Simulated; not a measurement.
# NBrH4, r2SCAN50: a self-consistent calculation at fixed positions

Program: an electronic-structure code (development build), plane waves with its own PAW datasets. The cell matches entry 1008127 of the Crystallography Open Database, at 1.011 times its volume per atom.

## Input

Lengths are in Å, energies in eV and positions fractional. Keys for the starting density, mixing and convergence are left out.

```yaml
crystal:
  lattice:
    - [4.014468, 0.0, 0.0]
    - [0.0, 4.014468, 0.0]
    - [0.0, 0.0, 4.014468]
  atoms:
    - { symbol: "N", position: [0.0, 0.0, 0.0] }
    - { symbol: Br, position: [0.5, 0.5, 0.5] }
    - { symbol: H, position: [0.148, 0.148, 0.148] }
    - { symbol: H, position: [0.148, 0.852, 0.852] }
    - { symbol: H, position: [0.852, 0.852, 0.148] }
    - { symbol: H, position: [0.852, 0.148, 0.852] }
kpoints:
  mp_grid: { grid: [3, 3, 3], shift: [0, 0, 0] }
magnetization:
  spin_polarized: false
scf:
  occupations: { method: fermi_dirac }
hamiltonian:
  pseudopotentials: { kind: paw }
  xc: r2scan50
basis:
  ecutwfc: 500
```

## Result

The hybrid ran on the mesh above. Its free energy and density were then corrected to a 5×5×5 mesh, by adding the change that an r2SCAN run showed between the two meshes.

- Free energy: -3243.5252 eV per cell, -540.5875 eV per atom (its zero depends on the PAW datasets)
- Valence electrons: 16
- k-points at the start of the run: 4
- Spin: not polarised

Electrons near each atom are the smooth valence density's integral over a sphere (radii in Å: N 1.02, Br 1.40, H 0.66). The spheres may overlap, only waves up to 11 Å⁻¹ are summed, and the values aren't ionic charges.

| Atom | Electrons |
|---|---|
| N 1 | 5.68 |
| Br 2 | 6.15 |
| H 3 | 0.92 |
| H 4 | 0.92 |
| H 5 | 0.92 |
| H 6 | 0.92 |

Long-wave Fourier components of the smooth valence density, as its integral over the cell times exp(-iG·r), in electrons:

| h k l | d, Å | Re | Im |
|---|---|---|---|
| 0 0 1 | 4.014 | 1.22 | 0.00 |
| 0 1 0 | 4.014 | 1.22 | 0.00 |
| 1 0 0 | 4.014 | 1.22 | 0.00 |
| 0 1 1 | 2.839 | 6.66 | 0.00 |
| 0 1 -1 | 2.839 | 6.66 | 0.00 |
| 1 0 1 | 2.839 | 6.66 | 0.00 |
| 1 0 -1 | 2.839 | 6.66 | 0.00 |
| 1 1 0 | 2.839 | 6.66 | 0.00 |
| 1 -1 0 | 2.839 | 6.66 | 0.00 |
| 1 1 1 | 2.318 | 1.67 | 0.80 |
| 1 1 -1 | 2.318 | 1.67 | -0.80 |
| 1 -1 1 | 2.318 | 1.67 | -0.80 |
| 1 -1 -1 | 2.318 | 1.67 | 0.80 |
| 0 0 2 | 2.007 | 2.62 | 0.00 |

This state isn't known to be the ground state.
